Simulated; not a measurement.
# Sb4Se4I4, PBE with spin-orbit coupling: a self-consistent calculation at fixed positions

Program: an electronic-structure code (development build), plane waves with its own PAW datasets. The cell is strained, with displaced atoms. It was generated, and needn't be a real material.

## Input

Lengths are in Å, energies in eV and positions fractional. Keys for the starting density, mixing and convergence are left out.

```yaml
crystal:
  lattice:
    - [8.937234, 0.009554, 0.016117]
    - [0.004533, 4.242671, 0.001962]
    - [0.019293, 0.00495, 10.669159]
  atoms:
    - { symbol: Sb, position: [0.12972, 0.250117, 0.128457] }
    - { symbol: Sb, position: [0.381277, 0.764418, 0.629099] }
    - { symbol: Sb, position: [0.609166, 0.224269, 0.366679] }
    - { symbol: Sb, position: [0.863708, 0.709476, 0.875447] }
    - { symbol: Se, position: [0.825994, 0.228594, 0.05029] }
    - { symbol: Se, position: [0.66327, 0.783999, 0.548324] }
    - { symbol: Se, position: [0.325553, 0.239661, 0.440564] }
    - { symbol: Se, position: [0.145092, 0.750932, 0.962945] }
    - { symbol: I, position: [0.494015, 0.261384, 0.824915] }
    - { symbol: I, position: [0.018118, 0.728857, 0.309206] }
    - { symbol: I, position: [0.013437, 0.3, 0.669134] }
    - { symbol: I, position: [0.486905, 0.746714, 0.17102] }
kpoints:
  mp_grid: { grid: [2, 4, 2], shift: [0.0, 0.5, 0.5] }
magnetization:
  noncollinear: true
  spin_orbit: true
scf:
  occupations: { method: methfessel_paxton, width: 0.0323 }
hamiltonian:
  pseudopotentials: { kind: paw_fr }
  xc: pbe
basis:
  ecutwfc: 420
```

## Result

- Free energy: -77891.6407 eV per cell, -6490.9701 eV per atom (its zero depends on the PAW datasets)
- Energy extrapolated to zero smearing: -77891.6407 eV per cell
- Valence electrons: 192
- k-points at the start of the run: 8
- Spin: spinor wavefunctions, with every site's spin moment under 0.01 μB

Electrons near each atom are the smooth valence density's integral over a sphere (radii in Å: Sb 1.40, Se 1.40, I 1.40). The spheres may overlap, only waves up to 11 Å⁻¹ are summed, and the values aren't ionic charges.

| Atom | Electrons |
|---|---|
| Sb 1 | 12.87 |
| Sb 2 | 12.82 |
| Sb 3 | 12.86 |
| Sb 4 | 12.83 |
| Se 5 | 14.87 |
| Se 6 | 14.91 |
| Se 7 | 14.87 |
| Se 8 | 14.98 |
| I 9 | 15.04 |
| I 10 | 15.08 |
| I 11 | 15.04 |
| I 12 | 15.05 |

Long-wave Fourier components of the smooth valence density, as its integral over the cell times exp(-iG·r), in electrons:

| h k l | d, Å | Re | Im |
|---|---|---|---|
| 0 0 1 | 10.669 | 2.47 | -3.47 |
| 1 0 0 | 8.937 | -0.89 | -4.34 |
| 1 0 1 | 6.863 | 23.5 | 1.93 |
| 1 0 -1 | 6.839 | 31.7 | 3.40 |
| 0 0 2 | 5.335 | 9.05 | -3.39 |
| 1 0 2 | 4.588 | -4.48 | 0.54 |
| 1 0 -2 | 4.573 | 7.44 | 6.39 |
| 2 0 0 | 4.469 | 28.0 | -4.93 |
| 0 1 0 | 4.243 | -1.48 | 0.15 |
| 2 0 1 | 4.127 | -17.7 | 2.85 |
| 2 0 -1 | 4.116 | 17.6 | 1.64 |
| 0 1 1 | 3.944 | -5.23 | -3.21 |
| 0 1 -1 | 3.941 | -1.49 | 6.36 |
| 1 1 0 | 3.836 | -10.2 | 3.55 |

This state isn't known to be the ground state.
